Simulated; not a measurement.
# NHoLi2, r2SCAN: a self-consistent calculation at fixed positions

Program: an electronic-structure code (development build), plane waves with its own PAW datasets. The cell is a known structure type with other elements put in, at an estimated volume. It was generated, and needn't be a real material.

## Input

Lengths are in Å, energies in eV and positions fractional. Keys for the starting density, mixing and convergence are left out.

```yaml
crystal:
  lattice:
    - [1.859162, 3.220161, 0.0]
    - [-1.859162, 3.220161, 0.0]
    - [0.0, 0.0, 4.686108]
  atoms:
    - { symbol: "N", position: [0.0, 0.0, 0.0] }
    - { symbol: Ho, position: [0.0, 0.0, 0.5] }
    - { symbol: Li, position: [0.3333, 0.3334, 0.0] }
    - { symbol: Li, position: [0.6666, 0.6667, 0.0] }
kpoints:
  mp_grid: { grid: [6, 6, 4], shift: [0.0, 0.0, 0.5] }
magnetization:
  spin_polarized: false
scf:
  occupations: { method: cold, width: 0.1786 }
  lower_state_search: "off"
hamiltonian:
  pseudopotentials: { kind: paw }
  xc: r2scan
basis:
  ecutwfc: 500
```

## Result

- Free energy: -12124.7090 eV per cell, -3031.1773 eV per atom (its zero depends on the PAW datasets)
- Energy extrapolated to zero smearing: -12124.6710 eV per cell
- Valence electrons: 32
- k-points at the start of the run: 26
- Spin: not polarised

Electrons near each atom are the smooth valence density's integral over a sphere (radii in Å: N 1.02, Ho 1.40, Li 1.40). The spheres may overlap, only waves up to 11 Å⁻¹ are summed, and the values aren't ionic charges.

| Atom | Electrons |
|---|---|
| N 1 | 4.83 |
| Ho 2 | 19.01 |
| Li 3 | 3.27 |
| Li 4 | 3.27 |

Long-wave Fourier components of the smooth valence density, as its integral over the cell times exp(-iG·r), in electrons:

| h k l | d, Å | Re | Im |
|---|---|---|---|
| 0 0 1 | 4.686 | -7.88 | 0.00 |
| 0 1 0 | 3.220 | 16.0 | 0.00 |
| 1 0 0 | 3.220 | 16.0 | 0.00 |
| 1 1 0 | 3.220 | 16.0 | 0.00 |
| 0 1 1 | 2.654 | -11.0 | 0.00 |
| 0 1 -1 | 2.654 | -11.0 | 0.00 |
| 1 0 1 | 2.654 | -11.0 | 0.00 |
| 1 0 -1 | 2.654 | -11.0 | 0.00 |
| 1 1 1 | 2.654 | -11.0 | 0.00 |
| 1 1 -1 | 2.654 | -11.0 | 0.00 |
| 0 0 2 | 2.343 | 17.2 | 0.00 |
| 0 1 2 | 1.895 | 9.03 | 0.00 |
| 0 1 -2 | 1.895 | 9.03 | 0.00 |
| 1 0 2 | 1.895 | 9.03 | 0.00 |

A later search on this cell and these settings reached a state 49 meV per atom lower, so the state above isn't the ground state.
